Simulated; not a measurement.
# Hg2Cs4Se4, PBE: a self-consistent calculation at fixed positions

Program: an electronic-structure code (development build), plane waves with its own PAW datasets. The cell matches entry 4349600 of the Crystallography Open Database, at 1.007 times its volume per atom.

## Input

Lengths are in Å, energies in eV and positions fractional. Keys for the starting density, mixing and convergence are left out.

```yaml
crystal:
  lattice:
    - [8.204878, 0.0, 0.0]
    - [0.0, 10.355414, 0.0]
    - [0.0, 0.0, 4.722699]
  atoms:
    - { symbol: Hg, position: [0.5, 0.5, 0.0] }
    - { symbol: Hg, position: [0.0, 0.0, 0.0] }
    - { symbol: Cs, position: [0.39222, 0.83311, 0.5] }
    - { symbol: Cs, position: [0.60778, 0.16689, 0.5] }
    - { symbol: Cs, position: [0.89222, 0.66689, 0.5] }
    - { symbol: Cs, position: [0.10778, 0.33311, 0.5] }
    - { symbol: Se, position: [0.23025, 0.59445, 0.0] }
    - { symbol: Se, position: [0.76975, 0.40555, 0.0] }
    - { symbol: Se, position: [0.73025, 0.90555, 0.0] }
    - { symbol: Se, position: [0.26975, 0.09445, 0.0] }
kpoints:
  mp_grid: { grid: [3, 2, 4], shift: [0.0, 0.0, 0.0] }
magnetization:
  spin_polarized: false
scf:
  occupations: { method: gaussian, width: 0.2595 }
  lower_state_search: "off"
hamiltonian:
  pseudopotentials: { kind: paw }
  xc: pbe
basis:
  ecutwfc: 420
```

## Result

- Free energy: -72195.1224 eV per cell, -7219.5122 eV per atom (its zero depends on the PAW datasets)
- Energy extrapolated to zero smearing: -72195.1224 eV per cell
- Valence electrons: 140
- k-points at the start of the run: 12
- Spin: not polarised

Electrons near each atom are the smooth valence density's integral over a sphere (radii in Å: Hg 1.40, Cs 1.40, Se 1.40). The spheres may overlap, only waves up to 11 Å⁻¹ are summed, and the values aren't ionic charges.

| Atom | Electrons |
|---|---|
| Hg 1 | 18.68 |
| Hg 2 | 18.68 |
| Cs 3 | 6.71 |
| Cs 4 | 6.71 |
| Cs 5 | 6.71 |
| Cs 6 | 6.71 |
| Se 7 | 15.04 |
| Se 8 | 15.04 |
| Se 9 | 15.04 |
| Se 10 | 15.04 |

Long-wave Fourier components of the smooth valence density, as its integral over the cell times exp(-iG·r), in electrons:

| h k l | d, Å | Re | Im |
|---|---|---|---|
| 1 1 0 | 6.431 | 18.9 | 0.00 |
| 1 -1 0 | 6.431 | 18.9 | 0.00 |
| 0 2 0 | 5.178 | 42.7 | 0.00 |
| 0 0 1 | 4.723 | 64.9 | 0.00 |
| 1 2 0 | 4.379 | -37.9 | 0.00 |
| 1 -2 0 | 4.379 | 37.9 | 0.00 |
| 2 0 0 | 4.102 | -16.0 | 0.00 |
| 2 1 0 | 3.814 | -8.36 | 0.00 |
| 2 -1 0 | 3.814 | 8.36 | 0.00 |
| 1 1 1 | 3.807 | 31.1 | 0.00 |
| 1 1 -1 | 3.807 | 31.1 | 0.00 |
| 1 -1 1 | 3.807 | 31.1 | 0.00 |
| 1 -1 -1 | 3.807 | 31.1 | 0.00 |
| 0 2 1 | 3.489 | 53.5 | 0.00 |

This state isn't known to be the ground state.
